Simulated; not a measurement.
# TbRh2B2, r2SCAN +U with spin-orbit coupling: a self-consistent calculation at fixed positions

Program: an electronic-structure code (development build), plane waves with its own PAW datasets. The cell is a known structure type with other elements put in, at an estimated volume. It was generated, and needn't be a real material.

## Input

Lengths are in Å, energies in eV and positions fractional. Keys for the starting density, mixing and convergence are left out.

```yaml
crystal:
  lattice:
    - [0.0, 3.771753, 0.0]
    - [3.771753, 0.0, 0.0]
    - [1.885877, 1.885877, -4.64541]
  atoms:
    - { symbol: Tb, position: [0.0, 0.0, 0.0], spin: 6, spin_axis: [0.0, 1.0, 0.0] }
    - { symbol: Rh, position: [0.75, 0.25, 0.5], spin: 1, spin_axis: [0.0, 1.0, 0.0] }
    - { symbol: Rh, position: [0.25, 0.75, 0.5], spin: 1, spin_axis: [0.0, 1.0, 0.0] }
    - { symbol: B, position: [0.377, 0.377, 0.246] }
    - { symbol: B, position: [0.623, 0.623, 0.754] }
kpoints:
  mp_grid: { grid: [5, 5, 4], shift: [0.5, 0.5, 0.5] }
magnetization:
  noncollinear: true
  spin_orbit: true
scf:
  occupations: { method: fermi_dirac }
hamiltonian:
  pseudopotentials: { kind: paw_fr }
  xc: r2scan
  hubbard:
    projectors: all-electron-ortho-atomic
    sites:
      - { species: Rh, l: d, u_eff: 1.2 }
      - { species: Tb, l: f, u_eff: 4.75 }
basis:
  ecutwfc: 500
```

## Result

- Free energy: -23068.6794 eV per cell, -4613.7359 eV per atom (its zero depends on the PAW datasets)
- Energy extrapolated to zero smearing: -23068.6508 eV per cell
- Valence electrons: 59
- k-points at the start of the run: 50
- Spin: spinor wavefunctions
- Total spin moment of the cell: about (0.0, 6.1, 0.0) μB

Electrons near each atom are the smooth valence density's integral over a sphere (radii in Å: Tb 1.40, Rh 1.40, B 1.15). The spheres may overlap, only waves up to 11 Å⁻¹ are summed, and the values aren't ionic charges. The spin moments are the program's own, under a smooth weight round each atom that overlaps its neighbours', so an atom can show some of a neighbour's spin and they needn't add up to the total.

| Atom | Electrons | Spin moment (x, y, z), μB |
|---|---|---|
| Tb 1 | 16.77 | 0.00, 5.84, 0.00 |
| Rh 2 | 16.76 | 0.00, -0.01, 0.00 |
| Rh 3 | 16.76 | 0.00, -0.01, 0.00 |
| B 4 | 2.82 | 0.00, 0.01, 0.00 |
| B 5 | 2.82 | 0.00, 0.01, 0.00 |

Eigenvalues of the Hubbard occupation matrices (spin and orbital together):

- Tb 1 4f: 0.00 0.01 0.01 0.01 0.01 0.01 0.99 0.99 1.00 1.00 1.00 1.00 1.00 1.00
- Rh 2 4d: 0.74 0.75 0.81 0.82 0.82 0.82 0.84 0.85 0.86 0.86
- Rh 3 4d: 0.74 0.75 0.81 0.82 0.82 0.82 0.84 0.85 0.86 0.86

Long-wave Fourier components of the smooth valence density, as its integral over the cell times exp(-iG·r), in electrons:

| h k l | d, Å | Re | Im |
|---|---|---|---|
| 0 0 1 | 4.645 | -12.8 | 0.00 |
| 0 1 0 | 3.495 | 10.4 | 0.00 |
| 1 0 0 | 3.495 | 10.4 | 0.00 |
| 0 1 1 | 3.495 | 10.4 | 0.00 |
| 1 0 1 | 3.495 | 10.4 | 0.00 |
| 1 1 1 | 2.667 | -6.67 | 0.00 |
| 1 -1 0 | 2.667 | -6.67 | 0.00 |
| 0 1 2 | 2.393 | 10.5 | 0.00 |
| 0 1 -1 | 2.393 | 10.5 | 0.00 |
| 1 0 2 | 2.393 | 10.5 | 0.00 |
| 1 0 -1 | 2.393 | 10.5 | 0.00 |
| 0 0 2 | 2.323 | 23.7 | 0.00 |
| 1 1 0 | 2.313 | 25.4 | 0.00 |
| 1 1 2 | 2.313 | 25.4 | 0.00 |

This state isn't known to be the ground state. An open f shell has many self-consistent states, and a run often ends in a higher one.
